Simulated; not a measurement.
# CdO2H4Br, Hartree-Fock: a self-consistent calculation at fixed positions

Program: an electronic-structure code (development build), plane waves with its own PAW datasets. The system is an isolated atom, molecule or cluster in a periodic box.

## Input

Lengths are in Å, energies in eV and positions fractional. Keys for the starting density, mixing and convergence are left out.

```yaml
crystal:
  lattice:
    - [16.393066, 0.0, 0.0]
    - [0.0, 15.438751, 0.0]
    - [0.0, 0.0, 15.027223]
  atoms:
    - { symbol: Cd, position: [0.504570715, 0.496102571, 0.482232446] }
    - { symbol: O, position: [0.6058618, 0.461315559, 0.553751835] }
    - { symbol: H, position: [0.648280175, 0.421613448, 0.547636666] }
    - { symbol: H, position: [0.618832339, 0.474087577, 0.616311925] }
    - { symbol: O, position: [0.398251118, 0.419367403, 0.482401404] }
    - { symbol: H, position: [0.388730198, 0.373460664, 0.440695736] }
    - { symbol: H, position: [0.351719825, 0.424725608, 0.520448796] }
    - { symbol: Br, position: [0.51282806, 0.626539336, 0.383688075] }
  symmetry: { detect: false, time_reversal: true }
kpoints:
  mp_grid: { grid: [1, 1, 1], shift: [0, 0, 0] }
magnetization:
  spin_polarized: true
scf:
  occupations: { method: fermi_dirac }
hamiltonian:
  pseudopotentials: { kind: paw }
  xc: hf
basis:
  ecutwfc: 420
```

## Result

- Free energy: -12121.0590 eV per cell, -1515.1324 eV per atom (its zero depends on the PAW datasets)
- Valence electrons: 43
- k-points at the start of the run: 1
- Spin: collinear
- Total spin moment of the cell: about -1.0 μB

Electrons near each atom are the smooth valence density's integral over a sphere (radii in Å: Cd 1.40, O 0.95, H 0.66, Br 1.40). The spheres may overlap, only waves up to 11 Å⁻¹ are summed, and the values aren't ionic charges. The spin moments are the program's own, from other spheres that don't overlap.

| Atom | Electrons | Spin moment, μB |
|---|---|---|
| Cd 1 | 18.75 | -0.03 |
| O 2 | 6.11 | -0.01 |
| H 3 | 1.15 | 0.00 |
| H 4 | 1.00 | 0.00 |
| O 5 | 6.10 | -0.01 |
| H 6 | 1.06 | 0.00 |
| H 7 | 1.07 | 0.00 |
| Br 8 | 6.12 | -0.04 |

Long-wave Fourier components of the smooth valence density, as its integral over the cell times exp(-iG·r), in electrons:

| h k l | d, Å | Re | Im |
|---|---|---|---|
| 1 0 0 | 16.393 | -38.6 | 1.27 |
| 0 1 0 | 15.439 | -38.5 | -1.27 |
| 0 0 1 | 15.027 | -39.4 | -4.89 |
| 1 1 0 | 11.239 | 33.2 | -1.50 |
| 1 -1 0 | 11.239 | 36.2 | -1.59 |
| 1 0 1 | 11.077 | 33.6 | 4.42 |
| 1 0 -1 | 11.077 | 37.2 | -6.00 |
| 0 1 1 | 10.768 | 39.2 | 5.73 |
| 0 1 -1 | 10.768 | 32.3 | -0.89 |
| 1 1 1 | 9.000 | -32.3 | -2.82 |
| 1 1 -1 | 9.000 | -29.2 | 2.62 |
| 1 -1 1 | 9.000 | -28.6 | -2.30 |
| 1 -1 -1 | 9.000 | -38.6 | 6.97 |
| 2 0 0 | 8.197 | 28.0 | -2.15 |

This state isn't known to be the ground state.
